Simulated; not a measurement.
# Pu2O2Br2, PBEsol +U with spin-orbit coupling: a self-consistent calculation at fixed positions

Program: an electronic-structure code (development build), plane waves with its own PAW datasets. The cell matches entry 9009178 of the Crystallography Open Database, at 1.018 times its volume per atom.

## Input

Lengths are in Å, energies in eV and positions fractional. Keys for the starting density, mixing and convergence are left out.

```yaml
crystal:
  lattice:
    - [4.045362, 0.0, 0.0]
    - [0.0, 4.045362, 0.0]
    - [0.0, 0.0, 7.614977]
  atoms:
    - { symbol: Pu, position: [0.0, 0.5, 0.16] }
    - { symbol: Pu, position: [0.5, 0.0, 0.84] }
    - { symbol: O, position: [0.0, 0.0, 0.0] }
    - { symbol: O, position: [0.5, 0.5, 0.0] }
    - { symbol: Br, position: [0.0, 0.5, 0.64] }
    - { symbol: Br, position: [0.5, 0.0, 0.36] }
kpoints:
  mp_grid: { grid: [5, 5, 3], shift: [0.0, 0.0, 0.0] }
magnetization:
  noncollinear: true
  spin_orbit: true
scf:
  occupations: { method: cold, width: 0.0117 }
hamiltonian:
  pseudopotentials: { kind: paw_fr }
  xc: pbesol
  hubbard:
    projectors: all-electron-ortho-atomic
    sites: [{ species: Pu, l: f, u_eff: 3.66 }]
    double_counting: amf
basis:
  ecutwfc: 420
```

## Result

- Free energy: -36562.0548 eV per cell, -6093.6758 eV per atom (its zero depends on the PAW datasets)
- Energy extrapolated to zero smearing: -36562.0548 eV per cell
- Valence electrons: 58
- k-points at the start of the run: 12
- Spin: spinor wavefunctions, with every site's spin moment under 0.01 μB

Electrons near each atom are the smooth valence density's integral over a sphere (radii in Å: Pu 1.40, O 0.95, Br 1.40). The spheres may overlap, only waves up to 11 Å⁻¹ are summed, and the values aren't ionic charges.

| Atom | Electrons |
|---|---|
| Pu 1 | 13.18 |
| Pu 2 | 13.18 |
| O 3 | 5.69 |
| O 4 | 5.69 |
| Br 5 | 6.09 |
| Br 6 | 6.09 |

Eigenvalues of the Hubbard occupation matrices (spin and orbital together):

- Pu 1 5f: 0.02 0.02 0.02 0.02 0.03 0.03 0.04 0.04 0.54 0.54 0.99 0.99 0.99 0.99
- Pu 2 5f: 0.02 0.02 0.02 0.02 0.03 0.03 0.04 0.04 0.54 0.54 0.99 0.99 0.99 0.99

Long-wave Fourier components of the smooth valence density, as the integral over the cell of the density times exp(-iG·r), in electrons:

| h k l | d, Å | Re | Im |
|---|---|---|---|
| 0 0 1 | 7.615 | 18.6 | 0.00 |
| 0 0 2 | 3.808 | 0.48 | 0.00 |
| 0 1 1 | 3.572 | 0.00 | 9.44 |
| 0 1 -1 | 3.572 | 0.00 | -9.44 |
| 1 0 1 | 3.572 | 0.00 | -9.44 |
| 1 0 -1 | 3.572 | 0.00 | 9.44 |
| 1 1 0 | 2.861 | -10.4 | 0.00 |
| 1 -1 0 | 2.861 | -10.4 | 0.00 |
| 0 1 2 | 2.773 | 0.00 | 17.0 |
| 0 1 -2 | 2.773 | 0.00 | -17.0 |
| 1 0 2 | 2.773 | 0.00 | -17.0 |
| 1 0 -2 | 2.773 | 0.00 | 17.0 |
| 1 1 1 | 2.678 | 4.33 | 0.00 |
| 1 1 -1 | 2.678 | 4.33 | 0.00 |

A later search on this cell and these settings reached a state 305 meV per atom lower, so the state above isn't the ground state. An open f shell has many self-consistent states, and a run often ends in a higher one.
